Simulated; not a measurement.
# Cu2As2Ba2, a composed functional: a self-consistent calculation at fixed positions

Program: an electronic-structure code (development build), plane waves with its own PAW datasets. The cell is a known structure type with other elements put in, then strained and with its atoms displaced. It was generated, and needn't be a real material.

## Input

Lengths are in Å, energies in eV and positions fractional. Keys for the starting density, mixing and convergence are left out.

```yaml
crystal:
  lattice:
    - [4.337636, -0.001192, 0.033992]
    - [-2.16985, 3.933825, -0.118265]
    - [0.067884, -0.233523, 9.025241]
  atoms:
    - { symbol: Cu, position: [0.316456, 0.625295, 0.751728], spin: 1.0 }
    - { symbol: Cu, position: [0.677885, 0.352292, 0.253312], spin: 1.0 }
    - { symbol: As, position: [0.328227, 0.636049, 0.240576] }
    - { symbol: As, position: [0.659074, 0.332073, 0.756157] }
    - { symbol: Ba, position: [0.003396, 0.021454, 0.000843] }
    - { symbol: Ba, position: [0.014574, 0.027597, 0.507514] }
kpoints:
  mp_grid: { grid: [3, 3, 1], shift: [0, 0, 0] }
magnetization:
  spin_polarized: true
scf:
  occupations: { method: fermi_dirac, width: 0.0357 }
hamiltonian:
  pseudopotentials: { kind: paw }
  xc: { exchange: pbe, correlation: pbe, exx: { coeff: 0.393 } }
basis:
  ecutwfc: 420
```

## Result

The hybrid ran on the mesh above. Its free energy and density were then corrected to a 5×5×2 mesh, by adding the change that a PBE run showed between the two meshes.

- Free energy: -34880.0851 eV per cell, -5813.3475 eV per atom (its zero depends on the PAW datasets)
- Valence electrons: 88
- k-points at the start of the run: 5
- Spin: collinear, with every site's spin moment under 0.01 μB

Electrons near each atom are the smooth valence density's integral over a sphere (radii in Å: Cu 1.40, As 1.40, Ba 1.40). The spheres may overlap, only waves up to 11 Å⁻¹ are summed, and the values aren't ionic charges.

| Atom | Electrons |
|---|---|
| Cu 1 | 18.50 |
| Cu 2 | 18.50 |
| As 3 | 14.14 |
| As 4 | 14.16 |
| Ba 5 | 7.36 |
| Ba 6 | 7.35 |

Long-wave Fourier components of the smooth valence density, as the integral over the cell of the density times exp(-iG·r), in electrons:

| h k l | d, Å | Re | Im |
|---|---|---|---|
| 0 0 1 | 9.015 | 1.25 | 0.36 |
| 0 0 2 | 4.508 | -46.7 | -0.07 |
| 0 1 0 | 3.929 | -24.7 | -4.44 |
| 1 0 0 | 3.797 | -15.5 | -1.26 |
| 1 -1 0 | 3.797 | -12.9 | 2.22 |
| 0 1 -1 | 3.672 | 4.68 | 0.33 |
| 1 -1 1 | 3.549 | -8.41 | 1.28 |
| 0 1 1 | 3.536 | -5.91 | 1.01 |
| 1 0 -1 | 3.514 | -9.49 | -0.27 |
| 1 0 1 | 3.485 | 8.63 | -0.45 |
| 1 -1 -1 | 3.452 | 7.80 | 0.36 |
| 0 1 -2 | 3.041 | 36.0 | 2.05 |
| 0 0 3 | 3.005 | -2.42 | 0.32 |
| 1 -1 2 | 2.961 | 28.8 | -1.12 |

This state isn't known to be the ground state.
